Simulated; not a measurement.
# Nb2MnSr3O9, r2SCAN: a self-consistent calculation at fixed positions

Program: an electronic-structure code (development build), plane waves with its own PAW datasets. The cell is a known structure type with other elements put in, then strained and with its atoms displaced. It was generated, and needn't be a real material.

## Input

Lengths are in Å, energies in eV and positions fractional. Keys for the starting density, mixing and convergence are left out.

```yaml
crystal:
  lattice:
    - [2.771718, 4.909118, 0.042081]
    - [-2.854025, 4.956643, 0.027532]
    - [0.017881, 0.049396, 6.944605]
  atoms:
    - { symbol: Nb, position: [0.323173, 0.325908, 0.158751] }
    - { symbol: Nb, position: [0.634738, 0.703765, 0.826298] }
    - { symbol: Mn, position: [3.7e-05, 0.981149, 0.48129] }
    - { symbol: Sr, position: [0.010434, 0.022408, 0.999813] }
    - { symbol: Sr, position: [0.336175, 0.312007, 0.676892] }
    - { symbol: Sr, position: [0.65653, 0.673106, 0.316015] }
    - { symbol: O, position: [0.492699, 0.483023, 0.000421] }
    - { symbol: O, position: [0.990748, 0.520785, 0.997522] }
    - { symbol: O, position: [0.479169, 0.005665, 0.999656] }
    - { symbol: O, position: [0.143868, 0.186237, 0.314719] }
    - { symbol: O, position: [0.686996, 0.189125, 0.292597] }
    - { symbol: O, position: [0.178996, 0.593969, 0.335037] }
    - { symbol: O, position: [0.324906, 0.837623, 0.653314] }
    - { symbol: O, position: [0.870343, 0.840833, 0.684917] }
    - { symbol: O, position: [0.814563, 0.370192, 0.681582] }
kpoints:
  mp_grid: { grid: [4, 4, 3], shift: [0.0, 0.5, 0.0] }
magnetization:
  spin_polarized: false
scf:
  occupations: { method: fermi_dirac, width: 0.0804 }
  lower_state_search: "off"
hamiltonian:
  pseudopotentials: { kind: paw }
  xc: r2scan
basis:
  ecutwfc: 500
```

## Result

- Free energy: -28831.1782 eV per cell, -1922.0785 eV per atom (its zero depends on the PAW datasets)
- Energy extrapolated to zero smearing: -28831.0969 eV per cell
- Valence electrons: 125
- k-points at the start of the run: 24
- Spin: not polarised

Electrons near each atom are the smooth valence density's integral over a sphere (radii in Å: Nb 1.40, Mn 1.40, Sr 1.40, O 0.95). The spheres may overlap, only waves up to 11 Å⁻¹ are summed, and the values aren't ionic charges.

| Atom | Electrons |
|---|---|
| Nb 1 | 12.72 |
| Nb 2 | 12.02 |
| Mn 3 | 14.78 |
| Sr 4 | 8.06 |
| Sr 5 | 8.00 |
| Sr 6 | 8.00 |
| O 7 | 5.80 |
| O 8 | 5.80 |
| O 9 | 5.92 |
| O 10 | 5.79 |
| O 11 | 5.74 |
| O 12 | 5.83 |
| O 13 | 5.75 |
| O 14 | 5.71 |
| O 15 | 5.72 |

Long-wave Fourier components of the smooth valence density, as its integral over the cell times exp(-iG·r), in electrons:

| h k l | d, Å | Re | Im |
|---|---|---|---|
| 0 0 1 | 6.944 | 1.26 | -1.71 |
| 1 1 0 | 4.932 | 1.49 | -0.07 |
| 0 1 0 | 4.922 | 2.69 | -1.04 |
| 1 0 0 | 4.851 | 3.35 | -2.68 |
| 1 1 1 | 4.048 | -5.00 | -1.68 |
| 0 1 1 | 4.020 | -26.5 | -1.60 |
| 0 1 -1 | 4.011 | 2.08 | -5.09 |
| 1 0 1 | 3.999 | -25.5 | -2.68 |
| 1 1 -1 | 3.994 | -25.4 | -0.09 |
| 1 0 -1 | 3.955 | -5.56 | 2.50 |
| 0 0 2 | 3.472 | -1.85 | 0.21 |
| 1 2 0 | 2.860 | 23.2 | -2.77 |
| 1 1 2 | 2.858 | 21.5 | 2.51 |
| 0 1 2 | 2.840 | 3.21 | 3.10 |

This state isn't known to be the ground state.
